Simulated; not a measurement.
# Ge2Y2Ag2, PBE +U: a self-consistent calculation at fixed positions

Program: an electronic-structure code (development build), plane waves with its own PAW datasets. The cell is a known structure type with other elements put in, at an estimated volume. It was generated, and needn't be a real material.

## Input

Lengths are in Å, energies in eV and positions fractional. Keys for the starting density, mixing and convergence are left out.

```yaml
crystal:
  lattice:
    - [2.215748, 3.837788, 0.0]
    - [-2.215748, 3.837788, 0.0]
    - [0.0, 0.0, 7.719472]
  atoms:
    - { symbol: Ge, position: [0.3333, 0.3334, 0.25] }
    - { symbol: Ge, position: [0.6666, 0.6667, 0.75] }
    - { symbol: "Y", position: [0.0, 0.0, 0.0] }
    - { symbol: "Y", position: [0.0, 0.0, 0.5] }
    - { symbol: Ag, position: [0.3333, 0.3334, 0.75] }
    - { symbol: Ag, position: [0.6666, 0.6667, 0.25] }
kpoints:
  mp_grid: { grid: [5, 5, 3], shift: [0.0, 0.0, 0.5] }
magnetization:
  spin_polarized: false
scf:
  occupations: { method: gaussian, width: 0.0353 }
  lower_state_search: "off"
hamiltonian:
  pseudopotentials: { kind: paw }
  xc: pbe
  hubbard:
    projectors: all-electron-ortho-atomic
    sites: [{ species: "Y", l: d, u_eff: 6.52 }]
basis:
  ecutwfc: 420
```

## Result

- Free energy: -31462.4134 eV per cell, -5243.7356 eV per atom (its zero depends on the PAW datasets)
- Energy extrapolated to zero smearing: -31462.4120 eV per cell
- Valence electrons: 88
- k-points at the start of the run: 18
- Spin: not polarised

Electrons near each atom are the smooth valence density's integral over a sphere (radii in Å: Ge 1.40, Y 1.40, Ag 1.40). The spheres may overlap, only waves up to 11 Å⁻¹ are summed, and the values aren't ionic charges.

| Atom | Electrons |
|---|---|
| Ge 1 | 13.20 |
| Ge 2 | 13.20 |
| Y 3 | 8.62 |
| Y 4 | 8.62 |
| Ag 5 | 18.34 |
| Ag 6 | 18.34 |

Eigenvalues of the Hubbard occupation matrices (for one spin):

- Y 3 4d: 0.08 0.12 0.12 0.22 0.22
- Y 4 4d: 0.08 0.12 0.12 0.22 0.22

Long-wave Fourier components of the smooth valence density, as the integral over the cell of the density times exp(-iG·r), in electrons:

| h k l | d, Å | Re | Im |
|---|---|---|---|
| 0 0 2 | 3.860 | -38.4 | 0.00 |
| 0 1 0 | 3.838 | -12.8 | 0.01 |
| 1 0 0 | 3.838 | -12.8 | -0.01 |
| 1 1 0 | 3.838 | -12.7 | 0.00 |
| 0 1 1 | 3.437 | 5.70 | 0.00 |
| 0 1 -1 | 3.437 | -5.70 | 0.00 |
| 1 0 1 | 3.437 | 5.70 | 0.00 |
| 1 0 -1 | 3.437 | -5.70 | 0.00 |
| 1 1 1 | 3.437 | -5.70 | 0.00 |
| 1 1 -1 | 3.437 | 5.70 | 0.00 |
| 0 1 2 | 2.721 | 29.9 | -0.01 |
| 0 1 -2 | 2.721 | 29.9 | -0.01 |
| 1 0 2 | 2.721 | 29.9 | 0.01 |
| 1 0 -2 | 2.721 | 29.9 | 0.01 |

This state isn't known to be the ground state.
